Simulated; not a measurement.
# P2CrCu, r2SCAN: a self-consistent calculation at fixed positions

Program: an electronic-structure code (development build), plane waves with its own PAW datasets. The cell is a known structure type with other elements put in, then strained and with its atoms displaced. It was generated, and needn't be a real material.

## Input

Lengths are in Å, energies in eV and positions fractional. Keys for the starting density, mixing and convergence are left out.

```yaml
crystal:
  lattice:
    - [3.419494, 0.033539, -0.021046]
    - [-1.680701, 2.955193, -0.001935]
    - [-1.73716, 0.948529, 6.097282]
  atoms:
    - { symbol: P, position: [0.969681, 0.993221, 0.018457] }
    - { symbol: P, position: [0.082443, 0.825272, 0.381934] }
    - { symbol: Cr, position: [0.810335, 0.283963, 0.20646] }
    - { symbol: Cu, position: [0.249241, 0.750305, 0.801525] }
kpoints:
  mp_grid: { grid: [6, 6, 3], shift: [0.0, 0.0, 0.0] }
magnetization:
  spin_polarized: false
scf:
  occupations: { method: gaussian, width: 0.0178 }
  lower_state_search: "off"
hamiltonian:
  pseudopotentials: { kind: paw }
  xc: r2scan
basis:
  ecutwfc: 500
```

## Result

- Free energy: -11530.4161 eV per cell, -2882.6040 eV per atom (its zero depends on the PAW datasets)
- Energy extrapolated to zero smearing: -11530.4159 eV per cell
- Valence electrons: 43
- k-points at the start of the run: 56
- Spin: not polarised

Electrons near each atom are the smooth valence density's integral over a sphere (radii in Å: P 1.39, Cr 1.40, Cu 1.40). The spheres may overlap, only waves up to 11 Å⁻¹ are summed, and the values aren't ionic charges.

| Atom | Electrons |
|---|---|
| P 1 | 5.38 |
| P 2 | 5.18 |
| Cr 3 | 14.49 |
| Cu 4 | 18.49 |

Long-wave Fourier components of the smooth valence density, as its integral over the cell times exp(-iG·r), in electrons:

| h k l | d, Å | Re | Im |
|---|---|---|---|
| 0 0 1 | 6.090 | 9.95 | 1.57 |
| 0 0 2 | 3.045 | -17.8 | 5.33 |
| 1 0 0 | 2.943 | 6.78 | -6.22 |
| 0 1 0 | 2.937 | 0.52 | 6.84 |
| 1 -1 -1 | 2.904 | -5.86 | 6.77 |
| 1 0 -1 | 2.853 | -19.7 | 3.06 |
| 0 1 1 | 2.819 | -20.5 | 2.44 |
| 1 -1 0 | 2.792 | -21.5 | 0.22 |
| 0 1 -1 | 2.500 | 19.9 | 0.22 |
| 1 0 1 | 2.484 | 20.8 | -5.33 |
| 1 -1 -2 | 2.479 | 16.5 | 3.10 |
| 1 0 -2 | 2.330 | -13.6 | 5.13 |
| 0 1 2 | 2.296 | -10.0 | -2.70 |
| 1 -1 1 | 2.283 | -4.48 | -3.90 |

This state isn't known to be the ground state.
